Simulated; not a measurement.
# Ir4Ho2, r2SCAN: a self-consistent calculation at fixed positions

Program: an electronic-structure code (development build), plane waves with its own PAW datasets. The cell is a known structure type with other elements put in, at an estimated volume. It was generated, and needn't be a real material.

## Input

Lengths are in Å, energies in eV and positions fractional. Keys for the starting density, mixing and convergence are left out.

```yaml
crystal:
  lattice:
    - [0.0, 3.813824, 3.813824]
    - [3.813824, 0.0, 3.813824]
    - [3.813824, 3.813824, 0.0]
  atoms:
    - { symbol: Ir, position: [0.625, 0.625, 0.625] }
    - { symbol: Ir, position: [0.125, 0.625, 0.625] }
    - { symbol: Ir, position: [0.625, 0.625, 0.125] }
    - { symbol: Ir, position: [0.625, 0.125, 0.625] }
    - { symbol: Ho, position: [0.0, 0.0, 0.0] }
    - { symbol: Ho, position: [0.25, 0.25, 0.25] }
kpoints:
  mp_grid: { grid: [4, 4, 4], shift: [0.0, 0.0, 0.0] }
magnetization:
  spin_polarized: false
scf:
  occupations: { method: fermi_dirac }
  lower_state_search: standard
hamiltonian:
  pseudopotentials: { kind: paw }
  xc: r2scan
basis:
  ecutwfc: 500
```

## Result

- Free energy: -70455.4718 eV per cell, -11742.5786 eV per atom (its zero depends on the PAW datasets)
- Energy extrapolated to zero smearing: -70455.0520 eV per cell
- Valence electrons: 110
- k-points at the start of the run: 36 (the crystal's symmetry wasn't imposed)
- Spin: not polarised

Electrons near each atom are the smooth valence density's integral over a sphere (radii in Å: Ir 1.40, Ho 1.40). The spheres may overlap, only waves up to 11 Å⁻¹ are summed, and the values aren't ionic charges.

| Atom | Electrons |
|---|---|
| Ir 1 | 16.08 |
| Ir 2 | 16.08 |
| Ir 3 | 16.08 |
| Ir 4 | 16.08 |
| Ho 5 | 18.93 |
| Ho 6 | 18.93 |

Long-wave Fourier components of the smooth valence density, as its integral over the cell times exp(-iG·r), in electrons:

| h k l | d, Å | Re | Im |
|---|---|---|---|
| 0 0 1 | 4.404 | -1.94 | 1.94 |
| 0 1 0 | 4.404 | -1.94 | 1.94 |
| 1 0 0 | 4.404 | -1.94 | 1.94 |
| 1 1 1 | 4.404 | -1.94 | -1.94 |
| 0 1 -1 | 2.697 | 24.8 | 0.00 |
| 1 0 -1 | 2.697 | 24.8 | 0.00 |
| 1 1 2 | 2.697 | 24.8 | 0.00 |
| 1 2 1 | 2.697 | 24.8 | 0.00 |
| 1 -1 0 | 2.697 | 24.8 | 0.00 |
| 2 1 1 | 2.697 | 24.8 | 0.00 |
| 0 1 2 | 2.300 | 21.1 | 21.1 |
| 0 2 1 | 2.300 | 21.1 | 21.1 |
| 1 0 2 | 2.300 | 21.1 | 21.1 |
| 1 1 -1 | 2.300 | 21.1 | -21.1 |

This state isn't known to be the ground state.
